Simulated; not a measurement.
# Zn2CaBi2, PBE0: a self-consistent calculation at fixed positions

Program: an electronic-structure code (development build), plane waves with its own PAW datasets. The cell is a known structure type with other elements put in, then strained and with its atoms displaced. It was generated, and needn't be a real material.

## Input

Lengths are in Å, energies in eV and positions fractional. Keys for the starting density, mixing and convergence are left out.

```yaml
crystal:
  lattice:
    - [0.112675, 4.640906, 0.006874]
    - [4.772185, 0.112675, -0.10968]
    - [2.583764, 2.367933, -6.21845]
  atoms:
    - { symbol: Zn, position: [0.367412, 0.399586, 0.220995] }
    - { symbol: Zn, position: [0.599454, 0.573178, 0.798046] }
    - { symbol: Ca, position: [0.988664, 0.970613, 0.998787] }
    - { symbol: Bi, position: [0.732559, 0.27926, 0.519031] }
    - { symbol: Bi, position: [0.229881, 0.78988, 0.478791] }
kpoints:
  mp_grid: { grid: [3, 3, 2], shift: [0, 0, 0] }
magnetization:
  spin_polarized: false
scf:
  occupations: { method: fermi_dirac }
hamiltonian:
  pseudopotentials: { kind: paw }
  xc: pbe0
basis:
  ecutwfc: 420
```

## Result

The hybrid ran on the mesh above. Its free energy and density were then corrected to a 4×4×3 mesh, by adding the change that a PBE run showed between the two meshes.

- Free energy: -33250.7687 eV per cell, -6650.1537 eV per atom (its zero depends on the PAW datasets)
- Valence electrons: 64
- k-points at the start of the run: 10
- Spin: not polarised

Electrons near each atom are the smooth valence density's integral over a sphere (radii in Å: Zn 1.40, Ca 1.40, Bi 1.40). The spheres may overlap, only waves up to 11 Å⁻¹ are summed, and the values aren't ionic charges.

| Atom | Electrons |
|---|---|
| Zn 1 | 11.17 |
| Zn 2 | 11.13 |
| Ca 3 | 8.24 |
| Bi 4 | 12.89 |
| Bi 5 | 12.87 |

Long-wave Fourier components of the smooth valence density, as its integral over the cell times exp(-iG·r), in electrons:

| h k l | d, Å | Re | Im |
|---|---|---|---|
| 0 0 1 | 6.162 | -11.6 | -0.43 |
| 0 1 1 | 4.514 | -5.22 | 0.60 |
| 0 1 0 | 4.377 | -9.34 | -0.29 |
| 1 0 0 | 4.346 | -7.60 | -1.02 |
| 1 0 1 | 4.333 | -12.3 | -0.54 |
| 1 1 1 | 3.406 | 5.88 | 5.57 |
| 1 -1 0 | 3.246 | 6.87 | -6.02 |
| 0 1 2 | 3.184 | 11.1 | 1.60 |
| 1 0 -1 | 3.082 | 15.4 | 1.87 |
| 0 0 2 | 3.081 | 6.32 | 2.09 |
| 1 0 2 | 3.068 | 15.6 | 0.93 |
| 0 1 -1 | 3.043 | 7.96 | 2.30 |
| 1 1 2 | 3.019 | 23.9 | 0.38 |
| 1 1 0 | 2.944 | 25.5 | 0.77 |

This state isn't known to be the ground state.
